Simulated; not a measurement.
# Li2S, a composed functional: a self-consistent calculation at fixed positions

Program: an electronic-structure code (development build), plane waves with its own PAW datasets. The cell is a known structure type with other elements put in, at an estimated volume. It was generated, and needn't be a real material.

## Input

Lengths are in Å, energies in eV and positions fractional. Keys for the starting density, mixing and convergence are left out.

```yaml
crystal:
  lattice:
    - [0.0, 2.867947, 2.867947]
    - [2.867947, 0.0, 2.867947]
    - [2.867947, 2.867947, 0.0]
  atoms:
    - { symbol: Li, position: [0.25, 0.25, 0.25] }
    - { symbol: Li, position: [0.75, 0.75, 0.75] }
    - { symbol: S, position: [0.0, 0.0, 0.0] }
kpoints:
  mp_grid: { grid: [3, 3, 3], shift: [0, 0, 0] }
magnetization:
  spin_polarized: false
scf:
  occupations: { method: fermi_dirac }
hamiltonian:
  pseudopotentials: { kind: paw }
  xc:
    exchange: pbe
    correlation: pbe
    exx: { coeff: 0.376, omega: 0.247 }
basis:
  ecutwfc: 420
```

## Result

The hybrid ran on the mesh above. Its free energy and density were then corrected to a 5×5×5 mesh, by adding the change that a PBE run showed between the two meshes.

- Free energy: -1316.7951 eV per cell, -438.9317 eV per atom (its zero depends on the PAW datasets)
- Valence electrons: 12
- k-points at the start of the run: 4
- Spin: not polarised

Electrons near each atom are the smooth valence density's integral over a sphere (radii in Å: Li 1.40, S 1.32). The spheres may overlap, only waves up to 11 Å⁻¹ are summed, and the values aren't ionic charges.

| Atom | Electrons |
|---|---|
| Li 1 | 2.85 |
| Li 2 | 2.85 |
| S 3 | 5.42 |

Long-wave Fourier components of the smooth valence density, as its integral over the cell times exp(-iG·r), in electrons:

| h k l | d, Å | Re | Im |
|---|---|---|---|
| 1 1 1 | 3.312 | 3.19 | 0.00 |
| 0 1 0 | 3.312 | 3.19 | 0.00 |
| 1 0 0 | 3.312 | 3.19 | 0.00 |
| 0 0 1 | 3.312 | 3.19 | 0.00 |
| 0 1 1 | 2.868 | -1.15 | 0.00 |
| 1 0 1 | 2.868 | -1.15 | 0.00 |
| 1 1 0 | 2.868 | -1.15 | 0.00 |
| 1 2 1 | 2.028 | 3.81 | 0.00 |
| 2 1 1 | 2.028 | 3.81 | 0.00 |
| 0 1 -1 | 2.028 | 3.81 | 0.00 |
| 1 0 -1 | 2.028 | 3.81 | 0.00 |
| 1 1 2 | 2.028 | 3.81 | 0.00 |
| 1 -1 0 | 2.028 | 3.81 | 0.00 |
| 0 1 2 | 1.729 | 0.22 | 0.00 |

This state isn't known to be the ground state.
